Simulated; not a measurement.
# Pr4Li4In2, r2SCAN: a self-consistent calculation at fixed positions

Program: an electronic-structure code (development build), plane waves with its own PAW datasets. The cell is a known structure type with other elements put in, at an estimated volume. It was generated, and needn't be a real material.

## Input

Lengths are in Å, energies in eV and positions fractional. Keys for the starting density, mixing and convergence are left out.

```yaml
crystal:
  lattice:
    - [0.0, 5.926588, 0.0]
    - [5.149307, -2.963294, 0.0]
    - [1.929073, 0.0, -7.925395]
  atoms:
    - { symbol: Pr, position: [0.49104, 0.70288, 0.64786] }
    - { symbol: Pr, position: [0.78816, 0.29712, 0.85214] }
    - { symbol: Pr, position: [0.50896, 0.29712, 0.35214] }
    - { symbol: Pr, position: [0.21184, 0.70288, 0.14786] }
    - { symbol: Li, position: [0.2688, 0.26626, 0.99699] }
    - { symbol: Li, position: [0.00254, 0.73374, 0.50301] }
    - { symbol: Li, position: [0.7312, 0.73374, 0.00301] }
    - { symbol: Li, position: [0.99746, 0.26626, 0.49699] }
    - { symbol: In, position: [0.1345, 0.0, 0.75] }
    - { symbol: In, position: [0.8655, 0.0, 0.25] }
kpoints:
  mp_grid: { grid: [4, 4, 3], shift: [0.0, 0.0, 0.5] }
magnetization:
  spin_polarized: false
scf:
  occupations: { method: gaussian, width: 0.022 }
  lower_state_search: standard
hamiltonian:
  pseudopotentials: { kind: paw }
  xc: r2scan
basis:
  ecutwfc: 500
```

## Result

- Free energy: -39833.7113 eV per cell, -3983.3711 eV per atom (its zero depends on the PAW datasets)
- Energy extrapolated to zero smearing: -39833.7036 eV per cell
- Valence electrons: 90
- k-points at the start of the run: 17
- Spin: not polarised

Electrons near each atom are the smooth valence density's integral over a sphere (radii in Å: Pr 1.40, Li 1.40, In 1.40). The spheres may overlap, only waves up to 11 Å⁻¹ are summed, and the values aren't ionic charges.

| Atom | Electrons |
|---|---|
| Pr 1 | 10.38 |
| Pr 2 | 10.38 |
| Pr 3 | 10.38 |
| Pr 4 | 10.38 |
| Li 5 | 2.90 |
| Li 6 | 2.90 |
| Li 7 | 2.90 |
| Li 8 | 2.90 |
| In 9 | 11.61 |
| In 10 | 11.61 |

Long-wave Fourier components of the smooth valence density, as its integral over the cell times exp(-iG·r), in electrons:

| h k l | d, Å | Re | Im |
|---|---|---|---|
| 1 0 0 | 5.099 | 4.21 | 0.00 |
| 1 -1 0 | 5.099 | 4.21 | 0.00 |
| 0 1 0 | 5.003 | 9.33 | 0.00 |
| 1 0 1 | 4.545 | 10.1 | 0.00 |
| 1 -1 -1 | 4.545 | -10.1 | 0.00 |
| 1 0 -1 | 4.071 | 3.74 | 0.00 |
| 1 -1 1 | 4.071 | -3.74 | 0.00 |
| 0 0 2 | 3.963 | -18.6 | 0.00 |
| 0 1 2 | 3.541 | 9.12 | 0.00 |
| 1 0 2 | 3.329 | -17.1 | 0.00 |
| 1 -1 -2 | 3.329 | -17.1 | 0.00 |
| 2 -1 0 | 2.963 | -6.70 | 0.00 |
| 1 0 -2 | 2.961 | 6.12 | 0.00 |
| 1 -1 2 | 2.961 | 6.12 | 0.00 |

This state isn't known to be the ground state.
